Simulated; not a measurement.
# Sr4Si4N8, BLYP: a self-consistent calculation at fixed positions

Program: an electronic-structure code (development build), plane waves with its own PAW datasets. The cell is a known structure type with other elements put in, at an estimated volume, with no exact symmetry. It was generated, and needn't be a real material.

## Input

Lengths are in Å, energies in eV and positions fractional. Keys for the starting density, mixing and convergence are left out.

```yaml
crystal:
  lattice:
    - [5.98060192, -0.02613872, 0.01117939]
    - [-0.03185888, 7.29158687, -0.01184949]
    - [-2.1841522, 0.00138486, 5.04193812]
  atoms:
    - { symbol: Sr, position: [0.353907, 0.560278, 0.165252] }
    - { symbol: Sr, position: [0.62802, 0.107019, 0.299205] }
    - { symbol: Sr, position: [0.638311, 0.402205, 0.810577] }
    - { symbol: Sr, position: [0.316283, 0.93621, 0.648922] }
    - { symbol: Si, position: [0.097793, 0.120402, 0.015294] }
    - { symbol: Si, position: [0.932002, 0.64352, 0.479465] }
    - { symbol: Si, position: [0.922584, 0.838918, 0.951342] }
    - { symbol: Si, position: [0.098361, 0.359058, 0.548321] }
    - { symbol: "N", position: [0.24978, 0.602174, 0.573652] }
    - { symbol: "N", position: [0.751989, 0.074538, 0.923307] }
    - { symbol: "N", position: [0.790935, 0.403634, 0.381888] }
    - { symbol: "N", position: [0.212897, 0.902982, 0.108816] }
    - { symbol: "N", position: [0.231191, 0.232647, 0.364661] }
    - { symbol: "N", position: [0.826372, 0.733709, 0.120921] }
    - { symbol: "N", position: [0.793295, 0.791387, 0.617198] }
    - { symbol: "N", position: [0.260454, 0.262983, 0.894721] }
kpoints:
  mp_grid: { grid: [4, 3, 4], shift: [0.5, 0.0, 0.0] }
magnetization:
  spin_polarized: false
scf:
  occupations: { method: gaussian, width: 0.0313 }
  lower_state_search: "off"
hamiltonian:
  pseudopotentials: { kind: paw }
  xc: blyp
basis:
  ecutwfc: 420
```

## Result

- Free energy: -19880.6756 eV per cell, -1242.5422 eV per atom (its zero depends on the PAW datasets)
- Energy extrapolated to zero smearing: -19880.6756 eV per cell
- Valence electrons: 96
- k-points at the start of the run: 24
- Spin: not polarised

Electrons near each atom are the smooth valence density's integral over a sphere (radii in Å: Sr 1.40, Si 1.40, N 1.02). The spheres may overlap, only waves up to 11 Å⁻¹ are summed, and the values aren't ionic charges.

| Atom | Electrons |
|---|---|
| Sr 1 | 8.12 |
| Sr 2 | 8.21 |
| Sr 3 | 8.13 |
| Sr 4 | 8.14 |
| Si 5 | 5.18 |
| Si 6 | 5.08 |
| Si 7 | 6.65 |
| Si 8 | 5.08 |
| N 9 | 5.02 |
| N 10 | 4.93 |
| N 11 | 5.09 |
| N 12 | 5.24 |
| N 13 | 5.03 |
| N 14 | 5.24 |
| N 15 | 5.13 |
| N 16 | 5.09 |

Long-wave Fourier components of the smooth valence density, as the integral over the cell of the density times exp(-iG·r), in electrons:

| h k l | d, Å | Re | Im |
|---|---|---|---|
| 0 1 0 | 7.291 | 1.05 | -2.55 |
| 1 0 0 | 5.492 | -2.99 | -3.02 |
| 0 0 1 | 5.046 | 0.59 | -2.30 |
| 1 0 -1 | 4.775 | -0.23 | 2.26 |
| 1 -1 0 | 4.407 | 1.51 | -6.47 |
| 1 1 0 | 4.367 | 0.99 | 6.08 |
| 0 1 -1 | 4.156 | 6.00 | -2.09 |
| 0 1 1 | 4.143 | 3.79 | 0.08 |
| 1 -1 -1 | 4.004 | 5.88 | -2.46 |
| 1 1 -1 | 3.985 | 3.69 | 3.00 |
| 0 2 0 | 3.646 | 0.76 | 1.23 |
| 1 0 1 | 3.147 | -0.78 | 0.88 |
| 1 -2 0 | 3.050 | -6.73 | -4.62 |
| 1 2 0 | 3.024 | -9.21 | 0.47 |

This state isn't known to be the ground state.
